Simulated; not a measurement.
# PtH6N6K2, a composed functional: a self-consistent calculation at fixed positions

Program: an electronic-structure code (development build), plane waves with its own PAW datasets. The cell is a known structure type with other elements put in, at an estimated volume. It was generated, and needn't be a real material.

## Input

Lengths are in Å, energies in eV and positions fractional. Keys for the starting density, mixing and convergence are left out.

```yaml
crystal:
  lattice:
    - [3.643343, 6.310452, 0.0]
    - [-3.643343, 6.310452, 0.0]
    - [0.0, 0.0, 6.565685]
  atoms:
    - { symbol: Pt, position: [0.0, 0.0, 0.0] }
    - { symbol: H, position: [0.2222, 0.0, 0.1748] }
    - { symbol: H, position: [0.7778, 0.2222, 0.1748] }
    - { symbol: H, position: [0.0, 0.7778, 0.1748] }
    - { symbol: H, position: [0.7778, 0.0, 0.8252] }
    - { symbol: H, position: [0.0, 0.2222, 0.8252] }
    - { symbol: H, position: [0.2222, 0.7778, 0.8252] }
    - { symbol: "N", position: [0.346, 0.0, 0.2753] }
    - { symbol: "N", position: [0.654, 0.346, 0.2753] }
    - { symbol: "N", position: [0.0, 0.654, 0.2753] }
    - { symbol: "N", position: [0.654, 0.0, 0.7247] }
    - { symbol: "N", position: [0.0, 0.346, 0.7247] }
    - { symbol: "N", position: [0.346, 0.654, 0.7247] }
    - { symbol: K, position: [0.33333, 0.33334, 0.5] }
    - { symbol: K, position: [0.66667, 0.66666, 0.5] }
kpoints:
  mp_grid: { grid: [3, 3, 3], shift: [0.0, 0.0, 0.0] }
magnetization:
  spin_polarized: false
scf:
  occupations: { method: methfessel_paxton, width: 0.0444 }
  lower_state_search: "off"
hamiltonian:
  pseudopotentials: { kind: paw }
  xc: { exchange: r2scan, correlation: pbesol }
basis:
  ecutwfc: 500
```

## Result

- Free energy: -18025.8439 eV per cell, -1201.7229 eV per atom (its zero depends on the PAW datasets)
- Energy extrapolated to zero smearing: -18025.8438 eV per cell
- Valence electrons: 72
- k-points at the start of the run: 7
- Spin: not polarised

Electrons near each atom are the smooth valence density's integral over a sphere (radii in Å: Pt 1.40, H 0.66, N 1.02, K 1.40). The spheres may overlap, only waves up to 11 Å⁻¹ are summed, and the values aren't ionic charges.

| Atom | Electrons |
|---|---|
| Pt 1 | 16.80 |
| H 2 | 0.84 |
| H 3 | 0.84 |
| H 4 | 0.84 |
| H 5 | 0.84 |
| H 6 | 0.84 |
| H 7 | 0.84 |
| N 8 | 4.47 |
| N 9 | 4.47 |
| N 10 | 4.47 |
| N 11 | 4.47 |
| N 12 | 4.47 |
| N 13 | 4.47 |
| K 14 | 7.86 |
| K 15 | 7.86 |

Long-wave Fourier components of the smooth valence density, as its integral over the cell times exp(-iG·r), in electrons:

| h k l | d, Å | Re | Im |
|---|---|---|---|
| 0 0 1 | 6.566 | -1.54 | 0.00 |
| 0 1 0 | 6.311 | 9.20 | 0.00 |
| 1 0 0 | 6.311 | 9.20 | 0.00 |
| 1 1 0 | 6.311 | 9.20 | 0.00 |
| 0 1 1 | 4.550 | 22.0 | 0.00 |
| 0 1 -1 | 4.550 | 22.0 | 0.00 |
| 1 0 1 | 4.550 | 22.0 | 0.00 |
| 1 0 -1 | 4.550 | 22.0 | 0.00 |
| 1 1 1 | 4.550 | 22.0 | 0.00 |
| 1 1 -1 | 4.550 | 22.0 | 0.00 |
| 1 -1 0 | 3.643 | 12.4 | 0.00 |
| 1 2 0 | 3.643 | 12.4 | 0.00 |
| 2 1 0 | 3.643 | 12.4 | 0.00 |
| 0 0 2 | 3.283 | 0.30 | 0.00 |

This state isn't known to be the ground state.
